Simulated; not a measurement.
# Se2Lu2, a composed functional with spin-orbit coupling: a self-consistent calculation at fixed positions

Program: an electronic-structure code (development build), plane waves with its own PAW datasets. The cell is strained, with displaced atoms. It was generated, and needn't be a real material.

## Input

Lengths are in Å, energies in eV and positions fractional. Keys for the starting density, mixing and convergence are left out.

```yaml
crystal:
  lattice:
    - [-2.860642, 5.31143, 2.635536]
    - [2.717803, -0.159975, 2.812649]
    - [2.648733, 2.595213, -0.090905]
  atoms:
    - { symbol: Se, position: [0.254081, 0.751212, 0.503894] }
    - { symbol: Se, position: [0.761504, 0.23687, 0.492929] }
    - { symbol: Lu, position: [0.020936, 0.96047, 0.015966] }
    - { symbol: Lu, position: [0.50657, 0.485093, 0.028295] }
kpoints:
  mp_grid: { grid: [2, 3, 3], shift: [0, 0, 0] }
magnetization:
  noncollinear: true
  spin_orbit: true
scf:
  occupations: { method: gaussian, width: 0.1158 }
hamiltonian:
  pseudopotentials: { kind: paw_fr }
  xc: { exchange: pbe, correlation: pbe, exx: { coeff: 0.153 } }
basis:
  ecutwfc: 420
```

## Result

The hybrid ran on the mesh above. Its free energy and density were then corrected to a 3×5×6 mesh, by adding the change that a PBE run showed between the two meshes.

- Free energy: -40421.5856 eV per cell, -10105.3964 eV per atom (its zero depends on the PAW datasets)
- Valence electrons: 82
- k-points at the start of the run: 10
- Spin: spinor wavefunctions, with every site's spin moment under 0.01 μB

Electrons near each atom are the smooth valence density's integral over a sphere (radii in Å: Se 1.40, Lu 1.40). The spheres may overlap, only waves up to 11 Å⁻¹ are summed, and the values aren't ionic charges.

| Atom | Electrons |
|---|---|
| Se 1 | 15.48 |
| Se 2 | 15.38 |
| Lu 3 | 23.12 |
| Lu 4 | 23.05 |

Long-wave Fourier components of the smooth valence density, as its integral over the cell times exp(-iG·r), in electrons:

| h k l | d, Å | Re | Im |
|---|---|---|---|
| 1 0 0 | 6.278 | 0.50 | -2.07 |
| 0 1 0 | 3.439 | 0.59 | 2.88 |
| 1 -1 0 | 3.276 | 11.7 | -7.18 |
| 1 0 1 | 3.239 | 0.21 | -0.27 |
| 0 1 1 | 3.211 | -1.94 | 4.08 |
| 0 0 1 | 3.163 | 12.5 | -5.17 |
| 2 0 0 | 3.139 | 12.2 | -3.86 |
| 1 1 1 | 3.027 | 12.5 | -1.85 |
| 1 1 0 | 2.809 | 53.8 | 2.57 |
| 1 -1 -1 | 2.716 | 51.8 | -5.71 |
| 2 0 1 | 2.659 | 50.1 | -11.5 |
| 2 -1 0 | 2.561 | -3.53 | -4.64 |
| 1 0 -1 | 2.538 | -0.98 | -2.52 |
| 2 1 1 | 2.411 | 0.73 | 0.74 |

This state isn't known to be the ground state.
